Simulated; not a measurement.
# Ag2Ce2, PBE +U: a self-consistent calculation at fixed positions

Program: an electronic-structure code (development build), plane waves with its own PAW datasets. The cell matches entry 9008797 of the Crystallography Open Database, at 1.023 times its volume per atom.

## Input

Lengths are in Å, energies in eV and positions fractional. Keys for the starting density, mixing and convergence are left out.

```yaml
crystal:
  lattice:
    - [7.51981415, 0.0, 0.0]
    - [0.0, 3.75990707, 0.0]
    - [0.0, 0.0, 3.75990707]
  atoms:
    - { symbol: Ag, position: [0.0, 0.0, 0.0] }
    - { symbol: Ag, position: [0.5, 0.0, 0.0] }
    - { symbol: Ce, position: [0.25, 0.5, 0.5], spin: 1.0 }
    - { symbol: Ce, position: [0.75, 0.5, 0.5], spin: 1.0 }
kpoints:
  mp_grid: { grid: [3, 5, 5], shift: [0.5, 0.0, 0.0] }
magnetization:
  spin_polarized: true
scf:
  occupations: { method: fermi_dirac }
hamiltonian:
  pseudopotentials: { kind: paw }
  xc: pbe
  hubbard:
    projectors: all-electron-ortho-atomic
    sites: [{ species: Ce, l: f, u: 6.31, j: 0.72 }]
basis:
  ecutwfc: 420
```

## Result

- Free energy: -28331.8259 eV per cell, -7082.9565 eV per atom (its zero depends on the PAW datasets)
- Energy extrapolated to zero smearing: -28331.7591 eV per cell
- Valence electrons: 62
- k-points at the start of the run: 38 (the crystal's symmetry wasn't imposed)
- Spin: collinear
- Total spin moment of the cell: about 2.8 μB

Electrons near each atom are the smooth valence density's integral over a sphere (radii in Å: Ag 1.40, Ce 1.40). The spheres may overlap, only waves up to 11 Å⁻¹ are summed, and the values aren't ionic charges. The spin moments are the program's own, from other spheres that don't overlap.

| Atom | Electrons | Spin moment, μB |
|---|---|---|
| Ag 1 | 18.10 | 0.03 |
| Ag 2 | 18.10 | 0.03 |
| Ce 3 | 9.28 | 1.15 |
| Ce 4 | 9.28 | 1.15 |

Long-wave Fourier components of the smooth valence density, as its integral over the cell times exp(-iG·r), in electrons:

| h k l | d, Å | Re | Im |
|---|---|---|---|
| 2 0 0 | 3.760 | 16.6 | 0.00 |
| 0 0 1 | 3.760 | 16.6 | 0.00 |
| 0 1 0 | 3.760 | 16.6 | 0.00 |
| 2 0 1 | 2.659 | 30.1 | 0.00 |
| 2 0 -1 | 2.659 | 30.1 | 0.00 |
| 2 1 0 | 2.659 | 30.1 | 0.00 |
| 2 -1 0 | 2.659 | 30.1 | 0.00 |
| 0 1 1 | 2.659 | 30.1 | 0.00 |
| 0 1 -1 | 2.659 | 30.1 | 0.00 |
| 2 1 1 | 2.171 | 14.0 | 0.00 |
| 2 1 -1 | 2.171 | 14.0 | 0.00 |
| 2 -1 1 | 2.171 | 14.0 | 0.00 |
| 2 -1 -1 | 2.171 | 14.0 | 0.00 |
| 3 0 1 | 2.086 | 0.00 | 0.02 |

This state isn't known to be the ground state. An open f shell has many self-consistent states, and a run often ends in a higher one.
